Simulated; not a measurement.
# SmS, PBE: a self-consistent calculation at fixed positions

Program: an electronic-structure code (development build), plane waves with its own PAW datasets. The cell is a known structure type with other elements put in, then strained and with its atoms displaced. It was generated, and needn't be a real material.

## Input

Lengths are in Å, energies in eV and positions fractional. Keys for the starting density, mixing and convergence are left out.

```yaml
crystal:
  lattice:
    - [0.029369, 2.870537, 2.876732]
    - [2.872124, 0.03169, 2.874412]
    - [2.882769, 2.878861, 0.021045]
  atoms:
    - { symbol: Sm, position: [0.015826, 0.032775, 0.041613] }
    - { symbol: S, position: [0.563116, 0.449787, 0.489655] }
kpoints:
  mp_grid: { grid: [6, 6, 5], shift: [0.5, 0.5, 0.0] }
magnetization:
  spin_polarized: true
scf:
  occupations: { method: gaussian, width: 0.015 }
hamiltonian:
  pseudopotentials: { kind: paw }
  xc: pbe
basis:
  ecutwfc: 420
```

## Result

- Free energy: -9150.4076 eV per cell, -4575.2038 eV per atom (its zero depends on the PAW datasets)
- Energy extrapolated to zero smearing: -9150.4070 eV per cell
- Valence electrons: 22
- k-points at the start of the run: 90
- Spin: collinear
- Total spin moment of the cell: about 6.0 μB

Electrons near each atom are the smooth valence density's integral over a sphere (radii in Å: Sm 1.40, S 1.32). The spheres may overlap, only waves up to 11 Å⁻¹ are summed, and the values aren't ionic charges. The spin moments are the program's own, from other spheres that don't overlap.

| Atom | Electrons | Spin moment, μB |
|---|---|---|
| Sm 1 | 13.88 | 5.47 |
| S 2 | 5.52 | -0.05 |

Long-wave Fourier components of the smooth valence density, as its integral over the cell times exp(-iG·r), in electrons:

| h k l | d, Å | Re | Im |
|---|---|---|---|
| 1 1 1 | 3.337 | 4.95 | -5.16 |
| 0 0 1 | 3.304 | 6.11 | -2.69 |
| 1 0 0 | 3.291 | 6.62 | 0.27 |
| 0 1 0 | 3.288 | 6.38 | -2.94 |
| 1 1 0 | 2.865 | 10.5 | -2.72 |
| 0 1 1 | 2.862 | 9.76 | -2.82 |
| 1 0 1 | 2.859 | 10.2 | -3.77 |
| 1 1 2 | 2.037 | 4.46 | -3.87 |
| 2 1 1 | 2.032 | 4.98 | -3.63 |
| 1 2 1 | 2.031 | 4.61 | -3.44 |
| 1 0 -1 | 2.018 | 5.90 | 0.47 |
| 0 1 -1 | 2.015 | 6.05 | 0.50 |
| 1 -1 0 | 2.009 | 5.77 | 0.01 |
| 1 2 2 | 1.737 | 1.79 | -3.51 |

This state isn't known to be the ground state. An open f shell has many self-consistent states, and a run often ends in a higher one.
